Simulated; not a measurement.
# Ru4Tb2, PBE: a self-consistent calculation at fixed positions

Program: an electronic-structure code (development build), plane waves with its own PAW datasets. The cell is a known structure type with other elements put in, then strained and with its atoms displaced. It was generated, and needn't be a real material.

## Input

Lengths are in Å, energies in eV and positions fractional. Keys for the starting density, mixing and convergence are left out.

```yaml
crystal:
  lattice:
    - [-0.037879, 3.80166, 3.805536]
    - [3.770553, 0.003562, 3.764095]
    - [3.757113, 3.746778, 0.017003]
  atoms:
    - { symbol: Ru, position: [0.61214, 0.595982, 0.645335] }
    - { symbol: Ru, position: [0.133539, 0.635189, 0.656949] }
    - { symbol: Ru, position: [0.638175, 0.621593, 0.153329] }
    - { symbol: Ru, position: [0.617469, 0.122872, 0.640775] }
    - { symbol: Tb, position: [0.959271, 0.027749, 0.997322] }
    - { symbol: Tb, position: [0.228982, 0.264151, 0.219027] }
kpoints:
  mp_grid: { grid: [4, 4, 4], shift: [0.0, 0.5, 0.5] }
magnetization:
  spin_polarized: false
scf:
  occupations: { method: fermi_dirac }
  lower_state_search: "off"
hamiltonian:
  pseudopotentials: { kind: paw }
  xc: pbe
basis:
  ecutwfc: 420
```

## Result

- Free energy: -43392.7092 eV per cell, -7232.1182 eV per atom (its zero depends on the PAW datasets)
- Energy extrapolated to zero smearing: -43391.9403 eV per cell
- Valence electrons: 102
- k-points at the start of the run: 32
- Spin: not polarised

Electrons near each atom are the smooth valence density's integral over a sphere (radii in Å: Ru 1.40, Tb 1.40). The spheres may overlap, only waves up to 11 Å⁻¹ are summed, and the values aren't ionic charges.

| Atom | Electrons |
|---|---|
| Ru 1 | 15.33 |
| Ru 2 | 15.29 |
| Ru 3 | 15.28 |
| Ru 4 | 15.26 |
| Tb 5 | 17.02 |
| Tb 6 | 17.06 |

Long-wave Fourier components of the smooth valence density, as its integral over the cell times exp(-iG·r), in electrons:

| h k l | d, Å | Re | Im |
|---|---|---|---|
| 1 0 0 | 4.413 | -2.34 | 5.92 |
| 1 1 1 | 4.355 | -12.3 | 5.07 |
| 0 1 0 | 4.349 | -5.44 | -0.81 |
| 0 0 1 | 4.328 | 2.23 | 5.53 |
| 0 1 1 | 3.783 | 0.30 | -3.33 |
| 1 1 0 | 3.776 | 2.92 | 0.86 |
| 1 0 1 | 3.772 | 4.96 | -1.43 |
| 2 1 1 | 2.689 | 20.1 | 6.14 |
| 1 -1 0 | 2.689 | 19.8 | 4.62 |
| 1 0 -1 | 2.681 | 20.6 | 2.79 |
| 1 2 1 | 2.664 | 20.4 | -6.76 |
| 1 1 2 | 2.653 | 19.3 | 3.60 |
| 0 1 -1 | 2.648 | 19.9 | -3.84 |
| 1 -1 -1 | 2.296 | 16.0 | 24.6 |

This state isn't known to be the ground state.
